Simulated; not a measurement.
# Sb3CuHf2, r2SCAN: a self-consistent calculation at fixed positions

Program: an electronic-structure code (development build), plane waves with its own PAW datasets. The cell matches entry 1526691 of the Crystallography Open Database, at 0.963 times its volume per atom.

## Input

Lengths are in Å, energies in eV and positions fractional. Keys for the starting density, mixing and convergence are left out.

```yaml
crystal:
  lattice:
    - [3.87206509, 0.0, 0.0]
    - [0.0, 3.87206509, 0.0]
    - [0.0, 0.0, 8.48613775]
  atoms:
    - { symbol: Sb, position: [0.5, 0.5, 0.0] }
    - { symbol: Cu, position: [0.0, 0.0, 0.0] }
    - { symbol: Hf, position: [0.0, 0.5, 0.734] }
    - { symbol: Hf, position: [0.5, 0.0, 0.266] }
    - { symbol: Sb, position: [0.0, 0.5, 0.382] }
    - { symbol: Sb, position: [0.5, 0.0, 0.618] }
kpoints:
  mp_grid: { grid: [5, 5, 2], shift: [0.5, 0.5, 0.0] }
magnetization:
  spin_polarized: false
scf:
  occupations: { method: fermi_dirac }
  lower_state_search: "off"
hamiltonian:
  pseudopotentials: { kind: paw }
  xc: r2scan
basis:
  ecutwfc: 500
```

## Result

- Free energy: -57597.1002 eV per cell, -9599.5167 eV per atom (its zero depends on the PAW datasets)
- Energy extrapolated to zero smearing: -57597.0480 eV per cell
- Valence electrons: 116
- k-points at the start of the run: 12
- Spin: not polarised

Electrons near each atom are the smooth valence density's integral over a sphere (radii in Å: Sb 1.40, Cu 1.40, Hf 1.40). The spheres may overlap, only waves up to 11 Å⁻¹ are summed, and the values aren't ionic charges.

| Atom | Electrons |
|---|---|
| Sb 1 | 13.30 |
| Cu 2 | 18.59 |
| Hf 3 | 23.96 |
| Hf 4 | 23.96 |
| Sb 5 | 13.35 |
| Sb 6 | 13.35 |

Long-wave Fourier components of the smooth valence density, as its integral over the cell times exp(-iG·r), in electrons:

| h k l | d, Å | Re | Im |
|---|---|---|---|
| 0 0 1 | 8.486 | 6.78 | 0.00 |
| 0 0 2 | 4.243 | -11.1 | 0.00 |
| 0 1 0 | 3.872 | 5.35 | 0.00 |
| 1 0 0 | 3.872 | 5.35 | 0.00 |
| 0 1 1 | 3.523 | 5.51 | -24.4 |
| 0 1 -1 | 3.523 | 5.51 | 24.4 |
| 1 0 1 | 3.523 | 5.51 | 24.4 |
| 1 0 -1 | 3.523 | 5.51 | -24.4 |
| 0 1 2 | 2.860 | 5.74 | -10.3 |
| 0 1 -2 | 2.860 | 5.74 | 10.3 |
| 1 0 2 | 2.860 | 5.74 | 10.3 |
| 1 0 -2 | 2.860 | 5.74 | -10.3 |
| 0 0 3 | 2.829 | 42.9 | 0.00 |
| 1 1 0 | 2.738 | -26.7 | 0.00 |

This state isn't known to be the ground state.
